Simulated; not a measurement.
# Ca4Al8, a composed functional: a self-consistent calculation at fixed positions

Program: an electronic-structure code (development build), plane waves with its own PAW datasets. The cell is a known structure type with other elements put in, at an estimated volume. It was generated, and needn't be a real material.

## Input

Lengths are in Å, energies in eV and positions fractional. Keys for the starting density, mixing and convergence are left out.

```yaml
crystal:
  lattice:
    - [5.652384, 0.0, 0.0]
    - [-2.826192, 4.895109, 0.0]
    - [0.0, 0.0, 9.232263]
  atoms:
    - { symbol: Ca, position: [0.3333, 0.6667, 0.058] }
    - { symbol: Ca, position: [0.6666, 0.3333, 0.558] }
    - { symbol: Ca, position: [0.3333, 0.6667, 0.442] }
    - { symbol: Ca, position: [0.6667, 0.3334, 0.942] }
    - { symbol: Al, position: [0.833, 0.666, 0.25] }
    - { symbol: Al, position: [0.167, 0.833, 0.75] }
    - { symbol: Al, position: [0.334, 0.167, 0.25] }
    - { symbol: Al, position: [0.167, 0.334, 0.75] }
    - { symbol: Al, position: [0.833, 0.167, 0.25] }
    - { symbol: Al, position: [0.666, 0.833, 0.75] }
    - { symbol: Al, position: [0.0, 0.0, 0.0] }
    - { symbol: Al, position: [0.0, 0.0, 0.5] }
kpoints:
  mp_grid: { grid: [4, 4, 2], shift: [0.0, 0.0, 0.5] }
magnetization:
  spin_polarized: false
scf:
  occupations: { method: fermi_dirac, width: 0.041 }
  lower_state_search: "off"
hamiltonian:
  pseudopotentials: { kind: paw }
  xc:
    exchange: { pbe: { weight: 1.0, kappa: 0.518, mu: 0.1339 } }
    correlation: pbe
basis:
  ecutwfc: 420
```

## Result

- Free energy: -11354.0350 eV per cell, -946.1696 eV per atom (its zero depends on the PAW datasets)
- Energy extrapolated to zero smearing: -11354.0053 eV per cell
- Valence electrons: 64
- k-points at the start of the run: 10
- Spin: not polarised

Electrons near each atom are the smooth valence density's integral over a sphere (radii in Å: Ca 1.40, Al 1.40). The spheres may overlap, only waves up to 11 Å⁻¹ are summed, and the values aren't ionic charges.

| Atom | Electrons |
|---|---|
| Ca 1 | 8.51 |
| Ca 2 | 8.51 |
| Ca 3 | 8.51 |
| Ca 4 | 8.51 |
| Al 5 | 2.05 |
| Al 6 | 2.05 |
| Al 7 | 2.05 |
| Al 8 | 2.05 |
| Al 9 | 2.05 |
| Al 10 | 2.05 |
| Al 11 | 2.01 |
| Al 12 | 2.01 |

Long-wave Fourier components of the smooth valence density, as the integral over the cell of the density times exp(-iG·r), in electrons:

| h k l | d, Å | Re | Im |
|---|---|---|---|
| 0 1 0 | 4.895 | -10.5 | 0.00 |
| 1 0 0 | 4.895 | -10.5 | 0.00 |
| 1 -1 0 | 4.895 | -10.5 | 0.00 |
| 0 0 2 | 4.616 | 16.0 | 0.00 |
| 0 1 1 | 4.325 | 6.48 | 0.00 |
| 0 1 -1 | 4.325 | -6.49 | 0.00 |
| 1 0 1 | 4.325 | -6.48 | 0.00 |
| 1 0 -1 | 4.325 | 6.49 | 0.00 |
| 1 -1 1 | 4.325 | 6.49 | 0.00 |
| 1 -1 -1 | 4.325 | -6.49 | 0.00 |
| 0 1 2 | 3.358 | -8.30 | 0.00 |
| 0 1 -2 | 3.358 | -8.30 | 0.00 |
| 1 0 2 | 3.358 | -8.30 | 0.00 |
| 1 0 -2 | 3.358 | -8.30 | 0.00 |

This state isn't known to be the ground state.
